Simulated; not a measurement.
# Sc10Pb6, a composed functional: a self-consistent calculation at fixed positions

Program: an electronic-structure code (development build), plane waves with its own PAW datasets. The cell is disordered. It was generated, and needn't be a real material.

## Input

Lengths are in Å, energies in eV and positions fractional. Keys for the starting density, mixing and convergence are left out.

```yaml
crystal:
  lattice:
    - [8.352927, -0.744802, 0.367883]
    - [0.246467, 6.522673, 1.164918]
    - [0.374477, -1.550416, 7.104197]
  atoms:
    - { symbol: Sc, position: [0.678126, 0.131978, 0.89912] }
    - { symbol: Sc, position: [0.693437, 0.818089, 0.579589] }
    - { symbol: Sc, position: [0.320547, 0.192947, 0.01114] }
    - { symbol: Sc, position: [0.340296, 0.985138, 0.626101] }
    - { symbol: Pb, position: [0.127473, 0.038984, 0.340201] }
    - { symbol: Pb, position: [0.751494, 0.56685, 0.885496] }
    - { symbol: Pb, position: [0.447644, 0.724524, 0.933003] }
    - { symbol: Pb, position: [0.210219, 0.582175, 0.721806] }
    - { symbol: Pb, position: [0.508369, 0.937503, 0.254468] }
    - { symbol: Pb, position: [0.018414, 0.392507, 0.004748] }
    - { symbol: Sc, position: [0.889778, 0.75034, 0.203905] }
    - { symbol: Sc, position: [0.798227, 0.187933, 0.279711] }
    - { symbol: Sc, position: [0.194988, 0.586021, 0.323334] }
    - { symbol: Sc, position: [0.551262, 0.502042, 0.23662] }
    - { symbol: Sc, position: [0.997914, 0.918265, 0.820167] }
    - { symbol: Sc, position: [0.949299, 0.310181, 0.62595] }
kpoints:
  mp_grid: { grid: [2, 3, 3], shift: [0.0, 0.5, 0.0] }
magnetization:
  spin_polarized: false
scf:
  occupations: { method: fermi_dirac }
  lower_state_search: "off"
hamiltonian:
  pseudopotentials: { kind: paw }
  xc: { exchange: { slater: 0.12, rpbe: 0.88 }, correlation: pbesol }
basis:
  ecutwfc: 420
```

## Result

- Free energy: -92673.4057 eV per cell, -5792.0879 eV per atom (its zero depends on the PAW datasets)
- Energy extrapolated to zero smearing: -92673.0762 eV per cell
- Valence electrons: 194
- k-points at the start of the run: 10
- Spin: not polarised

Electrons near each atom are the smooth valence density's integral over a sphere (radii in Å: Sc 1.40, Pb 1.40). The spheres may overlap, only waves up to 11 Å⁻¹ are summed, and the values aren't ionic charges.

| Atom | Electrons |
|---|---|
| Sc 1 | 9.58 |
| Sc 2 | 9.49 |
| Sc 3 | 9.53 |
| Sc 4 | 9.55 |
| Pb 5 | 12.26 |
| Pb 6 | 12.43 |
| Pb 7 | 12.32 |
| Pb 8 | 12.33 |
| Pb 9 | 12.32 |
| Pb 10 | 12.38 |
| Sc 11 | 9.63 |
| Sc 12 | 9.59 |
| Sc 13 | 9.48 |
| Sc 14 | 9.57 |
| Sc 15 | 9.52 |
| Sc 16 | 9.59 |

Long-wave Fourier components of the smooth valence density, as its integral over the cell times exp(-iG·r), in electrons:

| h k l | d, Å | Re | Im |
|---|---|---|---|
| 1 0 0 | 8.334 | 6.68 | 0.34 |
| 0 0 1 | 7.231 | 20.7 | -2.69 |
| 0 1 0 | 6.621 | 4.08 | 12.1 |
| 1 0 1 | 5.791 | -5.04 | 15.5 |
| 1 -1 0 | 5.285 | -12.5 | 15.4 |
| 1 0 -1 | 5.183 | -8.03 | 2.17 |
| 1 1 0 | 5.089 | -8.71 | -17.5 |
| 0 1 -1 | 4.962 | -10.4 | 2.87 |
| 0 1 1 | 4.808 | -21.0 | -11.9 |
| 1 -1 1 | 4.476 | -2.80 | -12.1 |
| 1 1 1 | 4.250 | -2.99 | -3.42 |
| 2 0 0 | 4.167 | -1.60 | -2.27 |
| 1 -1 -1 | 4.084 | 6.45 | 1.85 |
| 1 1 -1 | 4.078 | -8.51 | 2.11 |

This state isn't known to be the ground state.
